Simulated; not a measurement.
# Si2Ni2Pr, PBE: a self-consistent calculation at fixed positions

Program: an electronic-structure code (development build), plane waves with its own PAW datasets. The cell is strained, with displaced atoms. It was generated, and needn't be a real material.

## Input

Lengths are in Å, energies in eV and positions fractional. Keys for the starting density, mixing and convergence are left out.

```yaml
crystal:
  lattice:
    - [0.00869, 4.001438, -0.01237]
    - [3.978365, 0.00869, 0.009749]
    - [1.981933, 2.019776, -4.74933]
  atoms:
    - { symbol: Si, position: [0.380373, 0.33513, 0.267248] }
    - { symbol: Si, position: [0.632288, 0.594451, 0.745288] }
    - { symbol: Ni, position: [0.230777, 0.785355, 0.483088] }
    - { symbol: Ni, position: [0.777764, 0.278999, 0.469564] }
    - { symbol: Pr, position: [0.999491, 0.016906, 0.012071] }
kpoints:
  mp_grid: { grid: [5, 5, 4], shift: [0.0, 0.5, 0.0] }
magnetization:
  spin_polarized: true
scf:
  occupations: { method: fermi_dirac, width: 0.0512 }
hamiltonian:
  pseudopotentials: { kind: paw }
  xc: pbe
basis:
  ecutwfc: 420
```

## Result

- Free energy: -19888.8069 eV per cell, -3977.7614 eV per atom (its zero depends on the PAW datasets)
- Energy extrapolated to zero smearing: -19888.7775 eV per cell
- Valence electrons: 57
- k-points at the start of the run: 51
- Spin: collinear
- Total spin moment of the cell: about 1.9 μB

Electrons near each atom are the smooth valence density's integral over a sphere (radii in Å: Si 1.40, Ni 1.38, Pr 1.40). The spheres may overlap, only waves up to 11 Å⁻¹ are summed, and the values aren't ionic charges. The spin moments are the program's own, from other spheres that don't overlap.

| Atom | Electrons | Spin moment, μB |
|---|---|---|
| Si 1 | 4.14 | -0.01 |
| Si 2 | 3.70 | -0.01 |
| Ni 3 | 18.11 | -0.02 |
| Ni 4 | 18.09 | -0.02 |
| Pr 5 | 10.53 | 1.82 |

Long-wave Fourier components of the smooth valence density, as its integral over the cell times exp(-iG·r), in electrons:

| h k l | d, Å | Re | Im |
|---|---|---|---|
| 0 0 1 | 4.748 | -22.9 | -5.43 |
| 1 0 1 | 3.696 | 1.80 | -0.72 |
| 1 0 0 | 3.679 | 9.15 | 0.00 |
| 0 1 0 | 3.676 | 5.43 | -1.46 |
| 0 1 1 | 3.663 | 2.88 | -1.66 |
| 1 1 1 | 2.827 | -19.5 | 1.52 |
| 1 -1 0 | 2.815 | -18.9 | -4.54 |
| 1 0 2 | 2.490 | 6.37 | -0.30 |
| 0 1 -1 | 2.483 | 5.34 | -0.07 |
| 1 0 -1 | 2.475 | 0.24 | 1.12 |
| 0 1 2 | 2.471 | 7.22 | -0.63 |
| 1 1 2 | 2.430 | 27.7 | 0.65 |
| 1 -1 1 | 2.430 | 26.5 | 7.84 |
| 1 1 0 | 2.428 | 27.1 | -5.86 |

This state isn't known to be the ground state. An open f shell has many self-consistent states, and a run often ends in a higher one.
